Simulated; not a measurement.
# Pb2Ag2Br2O2, Hartree-Fock: a self-consistent calculation at fixed positions

Program: an electronic-structure code (development build), plane waves with its own PAW datasets. The cell matches entry 1509154 of the Crystallography Open Database, at 1.006 times its volume per atom.

## Input

Lengths are in Å, energies in eV and positions fractional. Keys for the starting density, mixing and convergence are left out.

```yaml
crystal:
  lattice:
    - [3.98924, 0.0, 0.0]
    - [0.0, 3.98924, 0.0]
    - [0.0, 0.0, 11.092913]
  atoms:
    - { symbol: Pb, position: [0.25, 0.25, 0.8912] }
    - { symbol: Pb, position: [0.75, 0.75, 0.1088] }
    - { symbol: Ag, position: [0.25, 0.25, 0.3447] }
    - { symbol: Ag, position: [0.75, 0.75, 0.6553] }
    - { symbol: Br, position: [0.25, 0.25, 0.596] }
    - { symbol: Br, position: [0.75, 0.75, 0.404] }
    - { symbol: O, position: [0.75, 0.25, 0.0] }
    - { symbol: O, position: [0.25, 0.75, 0.0] }
kpoints:
  mp_grid: { grid: [3, 3, 1], shift: [0, 0, 0] }
magnetization:
  spin_polarized: false
scf:
  occupations: { method: fermi_dirac, width: 0.0428 }
hamiltonian:
  pseudopotentials: { kind: paw }
  xc: hf
basis:
  ecutwfc: 420
```

## Result

The hybrid ran on the mesh above. Its free energy and density were then corrected to a 5×5×2 mesh, by adding the change that a PBE run showed between the two meshes.

- Free energy: -45217.1265 eV per cell, -5652.1408 eV per atom (its zero depends on the PAW datasets)
- Valence electrons: 92
- k-points at the start of the run: 3
- Spin: not polarised

Electrons near each atom are the smooth valence density's integral over a sphere (radii in Å: Pb 1.40, Ag 1.40, Br 1.40, O 0.95). The spheres may overlap, only waves up to 11 Å⁻¹ are summed, and the values aren't ionic charges.

| Atom | Electrons |
|---|---|
| Pb 1 | 11.85 |
| Pb 2 | 11.85 |
| Ag 3 | 17.86 |
| Ag 4 | 17.86 |
| Br 5 | 6.24 |
| Br 6 | 6.24 |
| O 7 | 5.79 |
| O 8 | 5.79 |

Long-wave Fourier components of the smooth valence density, as its integral over the cell times exp(-iG·r), in electrons:

| h k l | d, Å | Re | Im |
|---|---|---|---|
| 0 0 1 | 11.093 | 0.87 | 0.00 |
| 0 0 2 | 5.546 | 7.50 | 0.00 |
| 0 1 1 | 3.754 | -7.71 | 0.00 |
| 0 1 -1 | 3.754 | 7.71 | 0.00 |
| 1 0 1 | 3.754 | -7.71 | 0.00 |
| 1 0 -1 | 3.754 | 7.71 | 0.00 |
| 0 0 3 | 3.698 | 31.9 | 0.00 |
| 0 1 2 | 3.239 | 34.5 | 0.00 |
| 0 1 -2 | 3.239 | -34.5 | 0.00 |
| 1 0 2 | 3.239 | 34.5 | 0.00 |
| 1 0 -2 | 3.239 | -34.5 | 0.00 |
| 1 1 0 | 2.821 | -34.7 | 0.00 |
| 1 -1 0 | 2.821 | 34.7 | 0.00 |
| 0 0 4 | 2.773 | -25.1 | 0.00 |

This state isn't known to be the ground state.
